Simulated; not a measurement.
# Na2O2Pb, r2SCAN: a self-consistent calculation at fixed positions

Program: an electronic-structure code (development build), plane waves with its own PAW datasets. The cell is a known structure type with other elements put in, then strained and with its atoms displaced. It was generated, and needn't be a real material.

## Input

Lengths are in Å, energies in eV and positions fractional. Keys for the starting density, mixing and convergence are left out.

```yaml
crystal:
  lattice:
    - [-0.02513, 3.505724, 0.068486]
    - [5.005861, -0.036941, 0.073436]
    - [2.413583, 1.629127, -5.221582]
  atoms:
    - { symbol: Na, position: [0.219486, 0.309509, 0.416701] }
    - { symbol: Na, position: [0.677192, 0.733844, 0.602051] }
    - { symbol: O, position: [0.369348, 0.895824, 0.243353] }
    - { symbol: O, position: [0.700098, 0.129904, 0.743937] }
    - { symbol: Pb, position: [0.946351, 0.947951, 0.033627] }
kpoints:
  mp_grid: { grid: [5, 4, 4], shift: [0.5, 0.5, 0.5] }
magnetization:
  spin_polarized: false
scf:
  occupations: { method: gaussian, width: 0.0203 }
  lower_state_search: "off"
hamiltonian:
  pseudopotentials: { kind: paw }
  xc: r2scan
basis:
  ecutwfc: 500
```

## Result

- Free energy: -16034.3868 eV per cell, -3206.8774 eV per atom (its zero depends on the PAW datasets)
- Energy extrapolated to zero smearing: -16034.3868 eV per cell
- Valence electrons: 44
- k-points at the start of the run: 40
- Spin: not polarised

Electrons near each atom are the smooth valence density's integral over a sphere (radii in Å: Na 1.40, O 0.95, Pb 1.40). The spheres may overlap, only waves up to 11 Å⁻¹ are summed, and the values aren't ionic charges.

| Atom | Electrons |
|---|---|
| Na 1 | 8.35 |
| Na 2 | 8.26 |
| O 3 | 5.71 |
| O 4 | 5.66 |
| Pb 5 | 12.31 |

Long-wave Fourier components of the smooth valence density, as its integral over the cell times exp(-iG·r), in electrons:

| h k l | d, Å | Re | Im |
|---|---|---|---|
| 0 0 1 | 5.288 | -2.34 | -1.50 |
| 0 1 0 | 4.576 | 14.3 | 3.19 |
| 0 1 1 | 4.472 | 12.4 | 2.06 |
| 1 0 0 | 3.366 | 1.34 | 3.22 |
| 1 0 1 | 3.287 | -5.91 | 0.86 |
| 0 1 -1 | 2.923 | 9.73 | 3.79 |
| 1 -1 0 | 2.891 | 10.4 | 6.86 |
| 1 1 1 | 2.849 | 10.7 | 7.08 |
| 0 1 2 | 2.842 | 10.5 | -3.16 |
| 0 0 2 | 2.644 | 2.68 | -3.93 |
| 1 1 0 | 2.562 | -4.90 | 1.24 |
| 1 -1 -1 | 2.554 | -1.11 | -4.70 |
| 1 0 -1 | 2.536 | 19.6 | 4.48 |
| 1 -1 1 | 2.520 | -5.19 | -4.88 |

This state isn't known to be the ground state.
